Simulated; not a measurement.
# Ge4Ca2Cu4, a composed functional: a self-consistent calculation at fixed positions

Program: an electronic-structure code (development build), plane waves with its own PAW datasets. The cell is a known structure type with other elements put in, at an estimated volume. It was generated, and needn't be a real material.

## Input

Lengths are in Å, energies in eV and positions fractional. Keys for the starting density, mixing and convergence are left out.

```yaml
crystal:
  lattice:
    - [4.199592, 0.0, 0.0]
    - [0.0, 4.199592, 0.0]
    - [0.0, 0.0, 10.363171]
  atoms:
    - { symbol: Ge, position: [0.25, 0.25, 0.368] }
    - { symbol: Ge, position: [0.75, 0.75, 0.632] }
    - { symbol: Ca, position: [0.25, 0.25, 0.749] }
    - { symbol: Ca, position: [0.75, 0.75, 0.251] }
    - { symbol: Cu, position: [0.25, 0.25, 0.108] }
    - { symbol: Cu, position: [0.75, 0.75, 0.892] }
    - { symbol: Ge, position: [0.75, 0.25, 0.0] }
    - { symbol: Ge, position: [0.25, 0.75, 0.0] }
    - { symbol: Cu, position: [0.75, 0.25, 0.5] }
    - { symbol: Cu, position: [0.25, 0.75, 0.5] }
kpoints:
  mp_grid: { grid: [3, 3, 1], shift: [0, 0, 0] }
magnetization:
  spin_polarized: false
scf:
  occupations: { method: gaussian, width: 0.0118 }
hamiltonian:
  pseudopotentials: { kind: paw }
  xc:
    exchange: pbe
    correlation: pbe
    exx: { coeff: 0.299, omega: 0.172 }
basis:
  ecutwfc: 420
```

## Result

The hybrid ran on the mesh above. Its free energy and density were then corrected to a 4×4×2 mesh, by adding the change that a PBE run showed between the two meshes.

- Free energy: -47318.5165 eV per cell, -4731.8516 eV per atom (its zero depends on the PAW datasets)
- Valence electrons: 152
- k-points at the start of the run: 3
- Spin: not polarised

Electrons near each atom are the smooth valence density's integral over a sphere (radii in Å: Ge 1.40, Ca 1.40, Cu 1.40). The spheres may overlap, only waves up to 11 Å⁻¹ are summed, and the values aren't ionic charges.

| Atom | Electrons |
|---|---|
| Ge 1 | 13.02 |
| Ge 2 | 13.02 |
| Ca 3 | 8.29 |
| Ca 4 | 8.29 |
| Cu 5 | 18.92 |
| Cu 6 | 18.92 |
| Ge 7 | 13.14 |
| Ge 8 | 13.14 |
| Cu 9 | 18.68 |
| Cu 10 | 18.68 |

Long-wave Fourier components of the smooth valence density, as the integral over the cell of the density times exp(-iG·r), in electrons:

| h k l | d, Å | Re | Im |
|---|---|---|---|
| 0 0 1 | 10.363 | 0.39 | 0.00 |
| 0 0 2 | 5.182 | 48.3 | 0.00 |
| 0 1 1 | 3.892 | -23.0 | 0.00 |
| 0 1 -1 | 3.892 | 23.0 | 0.00 |
| 1 0 1 | 3.892 | -23.0 | 0.00 |
| 1 0 -1 | 3.892 | 23.0 | 0.00 |
| 0 0 3 | 3.454 | -7.24 | 0.00 |
| 0 1 2 | 3.263 | -9.65 | 0.00 |
| 0 1 -2 | 3.263 | 9.65 | 0.00 |
| 1 0 2 | 3.263 | -9.65 | 0.00 |
| 1 0 -2 | 3.263 | 9.65 | 0.00 |
| 1 1 0 | 2.970 | -10.9 | 0.00 |
| 1 -1 0 | 2.970 | 10.9 | 0.00 |
| 1 1 1 | 2.855 | -19.3 | 0.00 |

This state isn't known to be the ground state.
